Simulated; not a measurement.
# LiDy2CoO5, PBE: a self-consistent calculation at fixed positions

Program: an electronic-structure code (development build), plane waves with its own PAW datasets. The cell is a known structure type with other elements put in, then strained and with its atoms displaced. It was generated, and needn't be a real material.

## Input

Lengths are in Å, energies in eV and positions fractional. Keys for the starting density, mixing and convergence are left out.

```yaml
crystal:
  lattice:
    - [-0.06143, 5.342216, 0.081054]
    - [3.528195, -0.039785, -0.026467]
    - [1.77396, 2.570734, -5.30291]
  atoms:
    - { symbol: Li, position: [0.000569, 0.993327, 0.994789] }
    - { symbol: Dy, position: [0.703858, 0.218939, 0.594896] }
    - { symbol: Dy, position: [0.295091, 0.784706, 0.420347] }
    - { symbol: Co, position: [0.517519, 0.501135, 0.009361] }
    - { symbol: O, position: [0.509997, 0.979043, 0.996766] }
    - { symbol: O, position: [0.098025, 0.330646, 0.311947] }
    - { symbol: O, position: [0.589293, 0.351849, 0.308232] }
    - { symbol: O, position: [0.882994, 0.647837, 0.712767] }
    - { symbol: O, position: [0.418731, 0.647938, 0.694227] }
kpoints:
  mp_grid: { grid: [4, 5, 4], shift: [0.0, 0.5, 0.0] }
magnetization:
  spin_polarized: false
scf:
  occupations: { method: fermi_dirac }
  lower_state_search: "off"
hamiltonian:
  pseudopotentials: { kind: paw }
  xc: pbe
basis:
  ecutwfc: 420
```

## Result

- Free energy: -29377.1629 eV per cell, -3264.1292 eV per atom (its zero depends on the PAW datasets)
- Energy extrapolated to zero smearing: -29376.5495 eV per cell
- Valence electrons: 90
- k-points at the start of the run: 42
- Spin: not polarised

Electrons near each atom are the smooth valence density's integral over a sphere (radii in Å: Li 1.40, Dy 1.40, Co 1.39, O 0.95). The spheres may overlap, only waves up to 11 Å⁻¹ are summed, and the values aren't ionic charges.

| Atom | Electrons |
|---|---|
| Li 1 | 2.31 |
| Dy 2 | 18.63 |
| Dy 3 | 18.52 |
| Co 4 | 18.09 |
| O 5 | 5.91 |
| O 6 | 5.71 |
| O 7 | 5.76 |
| O 8 | 5.73 |
| O 9 | 5.76 |

Long-wave Fourier components of the smooth valence density, as its integral over the cell times exp(-iG·r), in electrons:

| h k l | d, Å | Re | Im |
|---|---|---|---|
| 0 0 1 | 5.328 | -12.9 | 0.96 |
| 1 0 0 | 4.832 | -27.9 | 2.66 |
| 1 0 1 | 4.717 | -26.6 | 3.01 |
| 0 1 1 | 3.363 | -8.72 | 1.29 |
| 0 1 0 | 3.334 | -11.9 | 0.37 |
| 1 0 -1 | 2.999 | 5.26 | 2.39 |
| 1 -1 0 | 2.974 | -13.6 | -0.89 |
| 1 0 2 | 2.917 | 3.70 | 1.46 |
| 1 1 1 | 2.913 | -15.2 | -1.03 |
| 2 0 1 | 2.670 | 23.7 | -4.43 |
| 0 0 2 | 2.664 | 15.1 | -0.96 |
| 1 -1 -1 | 2.629 | 27.1 | 0.69 |
| 1 -1 1 | 2.565 | 28.5 | -2.22 |
| 1 1 0 | 2.561 | 28.6 | -2.86 |

This state isn't known to be the ground state.
